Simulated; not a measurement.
# CB, a composed functional: a self-consistent calculation at fixed positions

Program: an electronic-structure code (development build), plane waves with its own PAW datasets. The system is an isolated atom, molecule or cluster in a periodic box.

## Input

Lengths are in Å, energies in eV and positions fractional. Keys for the starting density, mixing and convergence are left out.

```yaml
crystal:
  lattice:
    - [9.138788, 0.0, 0.0]
    - [0.0, 8.617452, 0.0]
    - [0.0, 0.0, 7.94923]
  atoms:
    - { symbol: C, position: [0.443859923, 0.530591455, 0.528633459], spin: 1.0 }
    - { symbol: B, position: [0.556140077, 0.469408545, 0.471366541] }
kpoints:
  mp_grid: { grid: [1, 1, 1], shift: [0, 0, 0] }
magnetization:
  spin_polarized: true
scf:
  occupations: { method: fermi_dirac, width: 0.0917 }
hamiltonian:
  pseudopotentials: { kind: paw }
  xc:
    exchange: pbe
    correlation: pbe
    exx: { coeff: 0.258, omega: 0.249 }
basis:
  ecutwfc: 420
```

## Result

- Free energy: -396.5269 eV per cell, -198.2635 eV per atom (its zero depends on the PAW datasets)
- Energy extrapolated to zero smearing: -396.5269 eV per cell
- Valence electrons: 7
- k-points at the start of the run: 1
- Spin: collinear
- Total spin moment of the cell: about 1.0 μB

Electrons near each atom are the smooth valence density's integral over a sphere (radii in Å: C 1.06, B 1.15). The spheres may overlap, only waves up to 11 Å⁻¹ are summed, and the values aren't ionic charges. The spin moments are the program's own, from other spheres that don't overlap.

| Atom | Electrons | Spin moment, μB |
|---|---|---|
| C 1 | 3.76 | 0.44 |
| B 2 | 3.19 | -0.06 |

Long-wave Fourier components of the smooth valence density, as its integral over the cell times exp(-iG·r), in electrons:

| h k l | d, Å | Re | Im |
|---|---|---|---|
| 1 0 0 | 9.139 | -6.08 | -0.41 |
| 0 1 0 | 8.617 | -6.27 | 0.22 |
| 0 0 1 | 7.949 | -6.23 | 0.21 |
| 1 1 0 | 6.270 | 5.77 | 0.18 |
| 1 -1 0 | 6.270 | 5.15 | 0.61 |
| 1 0 1 | 5.998 | 5.74 | 0.19 |
| 1 0 -1 | 5.998 | 5.12 | 0.60 |
| 0 1 1 | 5.843 | 5.34 | -0.42 |
| 0 1 -1 | 5.843 | 5.87 | -0.01 |
| 1 1 1 | 4.923 | -5.21 | 0.02 |
| 1 1 -1 | 4.923 | -5.12 | -0.37 |
| 1 -1 1 | 4.923 | -5.12 | -0.39 |
| 1 -1 -1 | 4.923 | -4.13 | -0.79 |
| 2 0 0 | 4.569 | 3.99 | 0.76 |

This state isn't known to be the ground state.
